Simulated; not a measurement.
# Ge6V6Sm2, r2SCAN: a self-consistent calculation at fixed positions

Program: an electronic-structure code (development build), plane waves with its own PAW datasets. The cell is a known structure type with other elements put in, at an estimated volume. It was generated, and needn't be a real material.

## Input

Lengths are in Å, energies in eV and positions fractional. Keys for the starting density, mixing and convergence are left out.

```yaml
crystal:
  lattice:
    - [0.0, 4.151282, 0.0]
    - [4.151282, 0.0, 0.0]
    - [2.075641, 2.075641, -12.832432]
  atoms:
    - { symbol: Ge, position: [0.0, 0.0, 0.0] }
    - { symbol: V, position: [0.5553, 0.0553, 0.8894] }
    - { symbol: V, position: [0.0553, 0.5553, 0.8894] }
    - { symbol: V, position: [0.4447, 0.9447, 0.1106] }
    - { symbol: V, position: [0.9447, 0.4447, 0.1106] }
    - { symbol: Ge, position: [0.75, 0.25, 0.5] }
    - { symbol: Ge, position: [0.25, 0.75, 0.5] }
    - { symbol: Ge, position: [0.1063, 0.1063, 0.7874] }
    - { symbol: Ge, position: [0.8937, 0.8937, 0.2126] }
    - { symbol: V, position: [0.1999, 0.1999, 0.6002] }
    - { symbol: V, position: [0.8001, 0.8001, 0.3998] }
    - { symbol: Sm, position: [0.3465, 0.3465, 0.307] }
    - { symbol: Sm, position: [0.6535, 0.6535, 0.693] }
    - { symbol: Ge, position: [0.5, 0.5, 0.0] }
kpoints:
  mp_grid: { grid: [5, 5, 2], shift: [0.0, 0.0, 0.5] }
magnetization:
  spin_polarized: false
scf:
  occupations: { method: fermi_dirac }
  lower_state_search: standard
hamiltonian:
  pseudopotentials: { kind: paw }
  xc: r2scan
basis:
  ecutwfc: 500
```

## Result

- Free energy: -59826.0897 eV per cell, -4273.2921 eV per atom (its zero depends on the PAW datasets)
- Energy extrapolated to zero smearing: -59825.7150 eV per cell
- Valence electrons: 194
- k-points at the start of the run: 15
- Spin: not polarised

Electrons near each atom are the smooth valence density's integral over a sphere (radii in Å: Ge 1.40, V 1.40, Sm 1.40). The spheres may overlap, only waves up to 11 Å⁻¹ are summed, and the values aren't ionic charges.

| Atom | Electrons |
|---|---|
| Ge 1 | 13.73 |
| V 2 | 12.65 |
| V 3 | 12.65 |
| V 4 | 12.65 |
| V 5 | 12.65 |
| Ge 6 | 13.47 |
| Ge 7 | 13.47 |
| Ge 8 | 13.63 |
| Ge 9 | 13.63 |
| V 10 | 12.57 |
| V 11 | 12.57 |
| Sm 12 | 13.79 |
| Sm 13 | 13.79 |
| Ge 14 | 13.59 |

Long-wave Fourier components of the smooth valence density, as its integral over the cell times exp(-iG·r), in electrons:

| h k l | d, Å | Re | Im |
|---|---|---|---|
| 0 0 1 | 12.832 | 14.0 | 0.00 |
| 0 0 2 | 6.416 | 23.1 | 0.00 |
| 0 0 3 | 4.277 | -8.63 | 0.00 |
| 0 1 0 | 4.098 | 11.3 | 0.00 |
| 0 1 1 | 4.098 | 11.3 | 0.00 |
| 1 0 0 | 4.098 | 11.3 | 0.00 |
| 1 0 1 | 4.098 | 11.3 | 0.00 |
| 0 1 2 | 3.735 | -4.55 | 0.00 |
| 0 1 -1 | 3.735 | -4.55 | 0.00 |
| 1 0 2 | 3.735 | -4.55 | 0.00 |
| 1 0 -1 | 3.735 | -4.55 | 0.00 |
| 0 1 3 | 3.228 | -4.35 | 0.00 |
| 0 1 -2 | 3.228 | -4.29 | 0.00 |
| 1 0 3 | 3.228 | -4.35 | 0.00 |

This state isn't known to be the ground state.
